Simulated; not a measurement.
# K4Na2F12Mo2, PBE +U: a self-consistent calculation at fixed positions

Program: an electronic-structure code (development build), plane waves with its own PAW datasets. The cell is disordered. It was generated, and needn't be a real material.

## Input

Lengths are in Å, energies in eV and positions fractional. Keys for the starting density, mixing and convergence are left out.

```yaml
crystal:
  lattice:
    - [7.046044, -0.923369, -1.781522]
    - [0.433571, 7.194691, -0.800486]
    - [1.205527, -1.052655, 6.513737]
  atoms:
    - { symbol: K, position: [0.699247, 0.844, 0.210969] }
    - { symbol: K, position: [0.226149, 0.378054, 0.118493] }
    - { symbol: K, position: [0.266068, 0.710433, 0.751039] }
    - { symbol: K, position: [0.228106, 0.944325, 0.286621] }
    - { symbol: Na, position: [0.56795, 0.428667, 0.479777] }
    - { symbol: Na, position: [0.793749, 0.952339, 0.72386] }
    - { symbol: F, position: [0.519703, 0.475952, 0.842435] }
    - { symbol: F, position: [0.063568, 0.165327, 0.769548] }
    - { symbol: F, position: [0.441381, 0.706127, 0.408649] }
    - { symbol: F, position: [0.955861, 0.783307, 0.938319] }
    - { symbol: F, position: [0.889304, 0.105225, 0.078655] }
    - { symbol: F, position: [0.664741, 0.668283, 0.80331] }
    - { symbol: F, position: [0.375022, 0.077299, 0.868412] }
    - { symbol: F, position: [0.666432, 0.178773, 0.090552] }
    - { symbol: F, position: [0.052982, 0.646092, 0.376544] }
    - { symbol: F, position: [0.834632, 0.444502, 0.26343] }
    - { symbol: F, position: [0.996163, 0.650616, 0.12038] }
    - { symbol: F, position: [0.527687, 0.269189, 0.928286] }
    - { symbol: Mo, position: [0.819327, 0.397945, 0.904927], spin: 2.0 }
    - { symbol: Mo, position: [0.930621, 0.249308, 0.478277], spin: 2.0 }
kpoints:
  mp_grid: { grid: [3, 3, 3], shift: [0.0, 0.0, 0.5] }
magnetization:
  spin_polarized: true
scf:
  occupations: { method: methfessel_paxton, width: 0.0421 }
hamiltonian:
  pseudopotentials: { kind: paw }
  xc: pbe
  hubbard:
    projectors: all-electron-ortho-atomic
    sites: [{ species: Mo, l: d, u_eff: 2.17 }]
basis:
  ecutwfc: 420
```

## Result

- Free energy: -28722.0748 eV per cell, -1436.1037 eV per atom (its zero depends on the PAW datasets)
- Energy extrapolated to zero smearing: -28722.0748 eV per cell
- Valence electrons: 166
- k-points at the start of the run: 14
- Spin: collinear
- Total spin moment of the cell: about 2.0 μB

Electrons near each atom are the smooth valence density's integral over a sphere (radii in Å: K 1.40, Na 1.40, F 0.96, Mo 1.40). The spheres may overlap, only waves up to 11 Å⁻¹ are summed, and the values aren't ionic charges. The spin moments are the program's own, from other spheres that don't overlap.

| Atom | Electrons | Spin moment, μB |
|---|---|---|
| K 1 | 7.87 | 0.01 |
| K 2 | 7.86 | 0.00 |
| K 3 | 7.85 | 0.00 |
| K 4 | 7.84 | 0.01 |
| Na 5 | 8.25 | 0.00 |
| Na 6 | 8.24 | 0.00 |
| F 7 | 6.66 | -0.22 |
| F 8 | 6.63 | -0.03 |
| F 9 | 6.67 | 0.00 |
| F 10 | 6.65 | 0.25 |
| F 11 | 6.65 | 0.20 |
| F 12 | 6.66 | -0.10 |
| F 13 | 6.65 | 0.05 |
| F 14 | 6.64 | 0.29 |
| F 15 | 6.64 | 0.24 |
| F 16 | 6.69 | -0.03 |
| F 17 | 6.64 | 0.41 |
| F 18 | 6.64 | 0.05 |
| Mo 19 | 12.09 | -2.41 |
| Mo 20 | 12.22 | 2.69 |

Long-wave Fourier components of the smooth valence density, as the integral over the cell of the density times exp(-iG·r), in electrons:

| h k l | d, Å | Re | Im |
|---|---|---|---|
| 1 0 0 | 7.309 | 13.5 | 25.8 |
| 0 1 0 | 7.008 | -13.1 | -8.40 |
| 0 0 1 | 6.481 | 23.2 | 2.56 |
| 0 1 -1 | 5.507 | -0.99 | -11.7 |
| 1 -1 0 | 5.199 | -5.93 | -4.61 |
| 1 0 -1 | 4.989 | 3.70 | 21.8 |
| 1 1 0 | 4.928 | 18.6 | -7.76 |
| 1 0 1 | 4.720 | -2.42 | -1.56 |
| 1 1 -1 | 4.410 | -16.7 | 10.7 |
| 1 -1 1 | 4.387 | 1.28 | -1.09 |
| 0 1 1 | 4.250 | 8.56 | -5.62 |
| 1 -1 -1 | 3.789 | 0.92 | -34.6 |
| 2 0 0 | 3.654 | 4.83 | 9.42 |
| 1 1 1 | 3.568 | -7.65 | 27.5 |

This state isn't known to be the ground state.
